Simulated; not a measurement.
# Sr2S2Cu2F2, PBE +U: a self-consistent calculation at fixed positions

Program: an electronic-structure code (development build), plane waves with its own PAW datasets. The cell matches entry 1528746 of the Crystallography Open Database, at 1.036 times its volume per atom.

## Input

Lengths are in Å, energies in eV and positions fractional. Keys for the starting density, mixing and convergence are left out.

```yaml
crystal:
  lattice:
    - [4.00361796, 0.0, 0.0]
    - [0.0, 4.00361796, 0.0]
    - [0.0, 0.0, 8.76322747]
  atoms:
    - { symbol: Sr, position: [0.25, 0.25, 0.1677] }
    - { symbol: Sr, position: [0.75, 0.75, 0.8323] }
    - { symbol: S, position: [0.25, 0.25, 0.6648] }
    - { symbol: S, position: [0.75, 0.75, 0.3352] }
    - { symbol: Cu, position: [0.25, 0.75, 0.0], spin: 1.0 }
    - { symbol: Cu, position: [0.75, 0.25, 0.0], spin: 1.0 }
    - { symbol: F, position: [0.25, 0.75, 0.5] }
    - { symbol: F, position: [0.75, 0.25, 0.5] }
kpoints:
  mp_grid: { grid: [5, 5, 2], shift: [0.0, 0.0, 0.0] }
magnetization:
  spin_polarized: true
scf:
  occupations: { method: gaussian, width: 0.0434 }
hamiltonian:
  pseudopotentials: { kind: paw }
  xc: pbe
  hubbard:
    projectors: all-electron-ortho-atomic
    sites: [{ species: Cu, l: d, u_eff: 4.35 }]
basis:
  ecutwfc: 420
```

## Result

- Free energy: -23750.7372 eV per cell, -2968.8422 eV per atom (its zero depends on the PAW datasets)
- Energy extrapolated to zero smearing: -23750.7352 eV per cell
- Valence electrons: 84
- k-points at the start of the run: 12
- Spin: collinear
- Total spin moment of the cell: about 3.8 μB

Electrons near each atom are the smooth valence density's integral over a sphere (radii in Å: Sr 1.40, S 1.32, Cu 1.40, F 0.96). The spheres may overlap, only waves up to 11 Å⁻¹ are summed, and the values aren't ionic charges. The spin moments are the program's own, from other spheres that don't overlap.

| Atom | Electrons | Spin moment, μB |
|---|---|---|
| Sr 1 | 8.38 | 0.04 |
| Sr 2 | 8.38 | 0.04 |
| S 3 | 4.90 | 0.88 |
| S 4 | 4.90 | 0.88 |
| Cu 5 | 18.75 | 0.08 |
| Cu 6 | 18.75 | 0.08 |
| F 7 | 6.53 | 0.46 |
| F 8 | 6.53 | 0.46 |

Long-wave Fourier components of the smooth valence density, as its integral over the cell times exp(-iG·r), in electrons:

| h k l | d, Å | Re | Im |
|---|---|---|---|
| 0 0 1 | 8.763 | 26.2 | 0.00 |
| 0 0 2 | 4.382 | 35.2 | 0.00 |
| 0 1 1 | 3.642 | -3.98 | 0.00 |
| 0 1 -1 | 3.642 | 3.98 | 0.00 |
| 1 0 1 | 3.642 | -3.98 | 0.00 |
| 1 0 -1 | 3.642 | 3.98 | 0.00 |
| 0 1 2 | 2.956 | -12.1 | 0.00 |
| 0 1 -2 | 2.956 | 12.1 | 0.00 |
| 1 0 2 | 2.956 | -12.1 | 0.00 |
| 1 0 -2 | 2.956 | 12.1 | 0.00 |
| 0 0 3 | 2.921 | 14.0 | 0.00 |
| 1 1 0 | 2.831 | 25.8 | 0.00 |
| 1 -1 0 | 2.831 | -25.8 | 0.00 |
| 1 1 1 | 2.694 | 15.5 | 0.00 |

This state isn't known to be the ground state.
